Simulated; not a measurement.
# Tm2S4Na2, r2SCAN: a self-consistent calculation at fixed positions

Program: an electronic-structure code (development build), plane waves with its own PAW datasets. The cell is a slab in vacuum. It was generated, and needn't be a real material.

## Input

Lengths are in Å, energies in eV and positions fractional. Keys for the starting density, mixing and convergence are left out.

```yaml
crystal:
  lattice:
    - [6.635245, 0.0, 0.0]
    - [-1.179254, 3.718223, 0.0]
    - [0.0, 0.0, 13.672591]
  atoms:
    - { symbol: Tm, position: [0.070063, 0.637693, 0.210819] }
    - { symbol: Tm, position: [0.156573, 0.240388, 0.448089] }
    - { symbol: S, position: [0.848021, 0.009954, 0.135092] }
    - { symbol: S, position: [0.902852, 0.568981, 0.390453] }
    - { symbol: S, position: [0.235357, 0.683341, 0.031485] }
    - { symbol: S, position: [0.314913, 0.224704, 0.27757] }
    - { symbol: Na, position: [0.526076, 0.29208, 0.087594] }
    - { symbol: Na, position: [0.618091, 0.956498, 0.327128] }
kpoints:
  mp_grid: { grid: [3, 5, 1], shift: [0.5, 0.0, 0.0] }
magnetization:
  spin_polarized: false
scf:
  occupations: { method: fermi_dirac }
  lower_state_search: standard
hamiltonian:
  pseudopotentials: { kind: paw }
  xc: r2scan
basis:
  ecutwfc: 500
```

## Result

- Free energy: -32454.2845 eV per cell, -4056.7856 eV per atom (its zero depends on the PAW datasets)
- Energy extrapolated to zero smearing: -32453.9621 eV per cell
- Valence electrons: 88
- k-points at the start of the run: 8
- Spin: not polarised

Electrons near each atom are the smooth valence density's integral over a sphere (radii in Å: Tm 1.40, S 1.32, Na 1.40). The spheres may overlap, only waves up to 11 Å⁻¹ are summed, and the values aren't ionic charges.

| Atom | Electrons |
|---|---|
| Tm 1 | 20.97 |
| Tm 2 | 20.97 |
| S 3 | 5.32 |
| S 4 | 5.46 |
| S 5 | 5.10 |
| S 6 | 5.51 |
| Na 7 | 8.29 |
| Na 8 | 8.33 |

Long-wave Fourier components of the smooth valence density, as its integral over the cell times exp(-iG·r), in electrons:

| h k l | d, Å | Re | Im |
|---|---|---|---|
| 0 0 1 | 13.673 | -8.05 | -56.3 |
| 0 0 2 | 6.836 | -2.58 | 2.24 |
| 1 0 0 | 6.325 | 21.7 | -21.6 |
| 1 0 1 | 5.740 | -19.5 | -6.14 |
| 1 0 -1 | 5.740 | -1.73 | 23.4 |
| 1 0 2 | 4.643 | -0.85 | -7.13 |
| 1 0 -2 | 4.643 | -8.09 | -8.65 |
| 0 0 3 | 4.558 | -12.1 | -13.5 |
| 1 -1 0 | 3.737 | -4.14 | -0.35 |
| 0 1 0 | 3.718 | -5.79 | -8.20 |
| 1 0 3 | 3.698 | -23.4 | 16.6 |
| 1 0 -3 | 3.698 | -19.8 | 6.85 |
| 1 -1 1 | 3.604 | -20.6 | -2.15 |
| 1 -1 -1 | 3.604 | -13.0 | -23.8 |

This state isn't known to be the ground state.
